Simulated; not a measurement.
# ReZr, B3LYP: a self-consistent calculation at fixed positions

Program: an electronic-structure code (development build), plane waves with its own PAW datasets. The system is an isolated atom, molecule or cluster in a periodic box.

## Input

Lengths are in Å, energies in eV and positions fractional. Keys for the starting density, mixing and convergence are left out.

```yaml
crystal:
  lattice:
    - [10.717956, 0.0, 0.0]
    - [0.0, 10.768355, 0.0]
    - [0.0, 0.0, 10.243251]
  atoms:
    - { symbol: Re, position: [0.384596917, 0.601872044, 0.395041488], spin: 5.0 }
    - { symbol: Zr, position: [0.615403083, 0.398127956, 0.604958512], spin: 2.0 }
kpoints:
  mp_grid: { grid: [1, 1, 1], shift: [0, 0, 0] }
magnetization:
  spin_polarized: true
scf:
  occupations: { method: fermi_dirac }
hamiltonian:
  pseudopotentials: { kind: paw }
  xc: b3lyp
basis:
  ecutwfc: 420
```

## Result

- Free energy: -15064.8600 eV per cell, -7532.4300 eV per atom (its zero depends on the PAW datasets)
- Energy extrapolated to zero smearing: -15064.8597 eV per cell
- Valence electrons: 27
- k-points at the start of the run: 1
- Spin: collinear
- Total spin moment of the cell: about 7.0 μB

Electrons near each atom are the smooth valence density's integral over a sphere (radii in Å: Re 1.40, Zr 1.40). The spheres may overlap, only waves up to 11 Å⁻¹ are summed, and the values aren't ionic charges. The spin moments are the program's own, from other spheres that don't overlap.

| Atom | Electrons | Spin moment, μB |
|---|---|---|
| Re 1 | 12.94 | 4.65 |
| Zr 2 | 9.73 | 1.79 |

Long-wave Fourier components of the smooth valence density, as its integral over the cell times exp(-iG·r), in electrons:

| h k l | d, Å | Re | Im |
|---|---|---|---|
| 0 1 0 | 10.768 | -20.3 | 1.86 |
| 1 0 0 | 10.718 | -18.9 | -2.07 |
| 0 0 1 | 10.243 | -19.9 | -1.91 |
| 1 1 0 | 7.596 | 23.7 | 0.26 |
| 1 -1 0 | 7.596 | 4.87 | 3.05 |
| 0 1 1 | 7.422 | 23.6 | 0.06 |
| 0 1 -1 | 7.422 | 6.35 | -3.00 |
| 1 0 1 | 7.405 | 4.40 | 3.06 |
| 1 0 -1 | 7.405 | 23.6 | 0.20 |
| 1 1 1 | 6.102 | -16.4 | -2.06 |
| 1 1 -1 | 6.102 | -18.7 | 1.65 |
| 1 -1 1 | 6.102 | 9.74 | -2.78 |
| 1 -1 -1 | 6.102 | -17.0 | -1.97 |
| 0 2 0 | 5.384 | 6.13 | -2.83 |

This state isn't known to be the ground state.
